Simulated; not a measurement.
# Ba2O5NaOs, PBEsol: a self-consistent calculation at fixed positions

Program: an electronic-structure code (development build), plane waves with its own PAW datasets. The cell is a crystal's, with a point defect. It was generated, and needn't be a real material.

## Input

Lengths are in Å, energies in eV and positions fractional. Keys for the starting density, mixing and convergence are left out.

```yaml
crystal:
  lattice:
    - [-0.25557, 4.013394, 4.111318]
    - [4.250882, -0.209674, 4.065422]
    - [4.205808, 3.922425, -0.1646]
  atoms:
    - { symbol: Ba, position: [0.265517, 0.268603, 0.21743] }
    - { symbol: Ba, position: [0.716847, 0.784609, 0.752611] }
    - { symbol: O, position: [0.760894, 0.238899, 0.247887] }
    - { symbol: O, position: [0.267199, 0.756002, 0.770798] }
    - { symbol: O, position: [0.769828, 0.189744, 0.793198] }
    - { symbol: O, position: [0.205523, 0.221552, 0.772281] }
    - { symbol: O, position: [0.728348, 0.767812, 0.264063] }
    - { symbol: Na, position: [0.506947, 0.524625, 0.476094] }
    - { symbol: Os, position: [0.008012, 0.989854, 0.01179] }
kpoints:
  mp_grid: { grid: [4, 4, 4], shift: [0.0, 0.0, 0.5] }
magnetization:
  spin_polarized: false
scf:
  occupations: { method: methfessel_paxton, width: 0.0128 }
  lower_state_search: "off"
hamiltonian:
  pseudopotentials: { kind: paw }
  xc: pbesol
basis:
  ecutwfc: 420
```

## Result

- Free energy: -27258.3931 eV per cell, -3028.7103 eV per atom (its zero depends on the PAW datasets)
- Energy extrapolated to zero smearing: -27258.3931 eV per cell
- Valence electrons: 75
- k-points at the start of the run: 32
- Spin: not polarised

Electrons near each atom are the smooth valence density's integral over a sphere (radii in Å: Ba 1.40, O 0.95, Na 1.40, Os 1.40). The spheres may overlap, only waves up to 11 Å⁻¹ are summed, and the values aren't ionic charges.

| Atom | Electrons |
|---|---|
| Ba 1 | 7.35 |
| Ba 2 | 7.38 |
| O 3 | 5.55 |
| O 4 | 5.57 |
| O 5 | 5.64 |
| O 6 | 5.69 |
| O 7 | 5.58 |
| Na 8 | 8.76 |
| Os 9 | 15.36 |

Long-wave Fourier components of the smooth valence density, as its integral over the cell times exp(-iG·r), in electrons:

| h k l | d, Å | Re | Im |
|---|---|---|---|
| 1 0 0 | 4.983 | 3.99 | 5.45 |
| 0 1 0 | 4.925 | 9.56 | -3.09 |
| 0 0 1 | 4.850 | 8.56 | 3.18 |
| 1 1 1 | 4.603 | 7.94 | 5.23 |
| 0 1 1 | 4.343 | 13.1 | 0.82 |
| 1 1 0 | 4.165 | 13.5 | -1.97 |
| 1 0 1 | 4.064 | 24.0 | -0.87 |
| 1 0 -1 | 3.086 | 9.37 | -3.26 |
| 1 -1 0 | 3.081 | 18.5 | 5.96 |
| 0 1 -1 | 2.955 | 18.1 | -5.81 |
| 1 2 1 | 2.933 | 8.72 | -1.28 |
| 1 1 2 | 2.866 | 17.2 | 2.92 |
| 2 1 1 | 2.864 | 17.3 | -5.41 |
| 1 -1 -1 | 2.679 | 2.93 | 4.09 |

This state isn't known to be the ground state.
